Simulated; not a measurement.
# PbISr3, PBEsol with spin-orbit coupling: a self-consistent calculation at fixed positions

Program: an electronic-structure code (development build), plane waves with its own PAW datasets. The cell is a known structure type with other elements put in, at an estimated volume. It was generated, and needn't be a real material.

## Input

Lengths are in Å, energies in eV and positions fractional. Keys for the starting density, mixing and convergence are left out.

```yaml
crystal:
  lattice:
    - [5.640632, 0.0, 0.0]
    - [0.0, 5.640632, 0.0]
    - [0.0, 0.0, 5.640632]
  atoms:
    - { symbol: Pb, position: [0.5, 0.5, 0.5] }
    - { symbol: I, position: [0.0, 0.0, 0.0] }
    - { symbol: Sr, position: [0.0, 0.5, 0.5] }
    - { symbol: Sr, position: [0.5, 0.0, 0.5] }
    - { symbol: Sr, position: [0.5, 0.5, 0.0] }
kpoints:
  mp_grid: { grid: [3, 3, 3], shift: [0.5, 0.5, 0.5] }
magnetization:
  noncollinear: true
  spin_orbit: true
scf:
  occupations: { method: fermi_dirac, width: 0.0117 }
hamiltonian:
  pseudopotentials: { kind: paw_fr }
  xc: pbesol
basis:
  ecutwfc: 420
```

## Result

- Free energy: -29706.9073 eV per cell, -5941.3815 eV per atom (its zero depends on the PAW datasets)
- Energy extrapolated to zero smearing: -29706.9050 eV per cell
- Valence electrons: 61
- k-points at the start of the run: 4
- Spin: spinor wavefunctions, with every site's spin moment under 0.01 μB

Electrons near each atom are the smooth valence density's integral over a sphere (radii in Å: Pb 1.40, I 1.40, Sr 1.40). The spheres may overlap, only waves up to 11 Å⁻¹ are summed, and the values aren't ionic charges.

| Atom | Electrons |
|---|---|
| Pb 1 | 12.68 |
| I 2 | 15.04 |
| Sr 3 | 8.18 |
| Sr 4 | 8.18 |
| Sr 5 | 8.18 |

Long-wave Fourier components of the smooth valence density, as its integral over the cell times exp(-iG·r), in electrons:

| h k l | d, Å | Re | Im |
|---|---|---|---|
| 0 0 1 | 5.641 | -5.00 | 0.00 |
| 0 1 0 | 5.641 | -5.00 | 0.00 |
| 1 0 0 | 5.641 | -5.00 | 0.00 |
| 0 1 1 | 3.989 | 16.2 | 0.00 |
| 0 1 -1 | 3.989 | 16.2 | 0.00 |
| 1 0 1 | 3.989 | 16.2 | 0.00 |
| 1 0 -1 | 3.989 | 16.2 | 0.00 |
| 1 1 0 | 3.989 | 16.2 | 0.00 |
| 1 -1 0 | 3.989 | 16.2 | 0.00 |
| 1 1 1 | 3.257 | 17.8 | 0.00 |
| 1 1 -1 | 3.257 | 17.8 | 0.00 |
| 1 -1 1 | 3.257 | 17.8 | 0.00 |
| 1 -1 -1 | 3.257 | 17.8 | 0.00 |
| 0 0 2 | 2.820 | 29.3 | 0.00 |

This state isn't known to be the ground state.
